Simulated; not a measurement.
# Mg2Ti2O6, r2SCAN: a self-consistent calculation at fixed positions

Program: an electronic-structure code (development build), plane waves with its own PAW datasets. The cell matches entry 9003758 of the Crystallography Open Database, at 1.048 times its volume per atom.

## Input

Lengths are in Å, energies in eV and positions fractional. Keys for the starting density, mixing and convergence are left out.

```yaml
crystal:
  lattice:
    - [2.56680112, 1.48193912, 4.70563615]
    - [-2.56680112, 1.48193912, 4.70563615]
    - [0.0, -2.96388841, 4.70563615]
  atoms:
    - { symbol: Mg, position: [0.35563, 0.35563, 0.35563] }
    - { symbol: Mg, position: [0.64437, 0.64437, 0.64437] }
    - { symbol: Ti, position: [0.14496, 0.14496, 0.14496] }
    - { symbol: Ti, position: [0.85504, 0.85504, 0.85504] }
    - { symbol: O, position: [0.56231, 0.95231, 0.22461] }
    - { symbol: O, position: [0.22461, 0.56231, 0.95231] }
    - { symbol: O, position: [0.95231, 0.22461, 0.56231] }
    - { symbol: O, position: [0.43769, 0.04769, 0.77539] }
    - { symbol: O, position: [0.77539, 0.43769, 0.04769] }
    - { symbol: O, position: [0.04769, 0.77539, 0.43769] }
kpoints:
  mp_grid: { grid: [4, 4, 4], shift: [0.0, 0.0, 0.0] }
magnetization:
  spin_polarized: false
scf:
  occupations: { method: cold, width: 0.048 }
  lower_state_search: "off"
hamiltonian:
  pseudopotentials: { kind: paw }
  xc: r2scan
basis:
  ecutwfc: 500
```

## Result

- Free energy: -12289.7475 eV per cell, -1228.9748 eV per atom (its zero depends on the PAW datasets)
- Energy extrapolated to zero smearing: -12289.7475 eV per cell
- Valence electrons: 80
- k-points at the start of the run: 14
- Spin: not polarised

Electrons near each atom are the smooth valence density's integral over a sphere (radii in Å: Mg 1.40, Ti 1.40, O 0.95). The spheres may overlap, only waves up to 11 Å⁻¹ are summed, and the values aren't ionic charges.

| Atom | Electrons |
|---|---|
| Mg 1 | 9.41 |
| Mg 2 | 9.41 |
| Ti 3 | 11.78 |
| Ti 4 | 11.78 |
| O 5 | 5.78 |
| O 6 | 5.78 |
| O 7 | 5.78 |
| O 8 | 5.78 |
| O 9 | 5.78 |
| O 10 | 5.78 |

Long-wave Fourier components of the smooth valence density, as its integral over the cell times exp(-iG·r), in electrons:

| h k l | d, Å | Re | Im |
|---|---|---|---|
| 1 1 1 | 4.706 | -4.05 | 0.00 |
| 0 0 1 | 4.240 | 2.94 | 0.00 |
| 0 1 0 | 4.240 | 2.94 | 0.00 |
| 1 0 0 | 4.240 | 2.94 | 0.00 |
| 1 0 1 | 3.762 | -11.1 | 0.00 |
| 0 1 1 | 3.762 | -11.1 | 0.00 |
| 1 1 0 | 3.762 | -11.1 | 0.00 |
| 1 1 2 | 2.764 | -21.2 | 0.00 |
| 1 2 1 | 2.764 | -21.2 | 0.00 |
| 2 1 1 | 2.764 | -21.2 | 0.00 |
| 0 1 -1 | 2.567 | 14.1 | 0.00 |
| 1 -1 0 | 2.567 | 14.1 | 0.00 |
| 1 0 -1 | 2.567 | 14.1 | 0.00 |
| 2 1 2 | 2.383 | -0.72 | 0.00 |

This state isn't known to be the ground state.
